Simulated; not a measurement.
# Na2O2Lu, a composed functional: a self-consistent calculation at fixed positions

Program: an electronic-structure code (development build), plane waves with its own PAW datasets. The cell is a known structure type with other elements put in, then strained and with its atoms displaced. It was generated, and needn't be a real material.

## Input

Lengths are in Å, energies in eV and positions fractional. Keys for the starting density, mixing and convergence are left out.

```yaml
crystal:
  lattice:
    - [0.032406, 3.303436, -0.026771]
    - [4.844803, 0.047638, 0.082425]
    - [2.352422, 1.716685, -5.065968]
  atoms:
    - { symbol: Na, position: [0.336668, 0.341927, 0.312296] }
    - { symbol: Na, position: [0.588969, 0.697612, 0.654861] }
    - { symbol: O, position: [0.340785, 0.910814, 0.279102] }
    - { symbol: O, position: [0.693729, 0.194859, 0.693486] }
    - { symbol: Lu, position: [0.100982, 0.997279, 0.997758] }
kpoints:
  mp_grid: { grid: [6, 4, 4], shift: [0.0, 0.0, 0.0] }
magnetization:
  spin_polarized: false
scf:
  occupations: { method: tetrahedron }
  lower_state_search: "off"
hamiltonian:
  pseudopotentials: { kind: paw }
  xc: { exchange: { slater: 0.15, b88: 0.85 }, correlation: pbe }
basis:
  ecutwfc: 420
```

## Result

- Free energy: -18815.1438 eV per cell, -3763.0288 eV per atom (its zero depends on the PAW datasets)
- Valence electrons: 55
- k-points at the start of the run: 52
- Spin: not polarised

Electrons near each atom are the smooth valence density's integral over a sphere (radii in Å: Na 1.40, O 0.95, Lu 1.40). The spheres may overlap, only waves up to 11 Å⁻¹ are summed, and the values aren't ionic charges.

| Atom | Electrons |
|---|---|
| Na 1 | 8.45 |
| Na 2 | 8.38 |
| O 3 | 5.71 |
| O 4 | 5.61 |
| Lu 5 | 23.31 |

Long-wave Fourier components of the smooth valence density, as its integral over the cell times exp(-iG·r), in electrons:

| h k l | d, Å | Re | Im |
|---|---|---|---|
| 0 0 1 | 5.091 | 11.0 | -0.70 |
| 0 1 0 | 4.432 | 20.4 | -1.09 |
| 0 1 1 | 4.316 | 17.6 | -0.70 |
| 1 0 1 | 3.157 | 3.53 | -11.5 |
| 1 0 0 | 3.126 | 0.73 | -12.2 |
| 0 1 -1 | 2.825 | 21.9 | 0.42 |
| 1 1 1 | 2.754 | 18.0 | -3.65 |
| 0 1 2 | 2.736 | 21.0 | 3.08 |
| 1 -1 0 | 2.703 | 16.1 | -7.40 |
| 0 0 2 | 2.546 | 2.14 | -2.11 |
| 1 1 0 | 2.428 | 11.1 | -10.4 |
| 0 2 1 | 2.421 | 33.2 | -5.16 |
| 1 -1 1 | 2.421 | 4.46 | -12.7 |
| 1 1 2 | 2.417 | 6.24 | -10.7 |

This state isn't known to be the ground state.
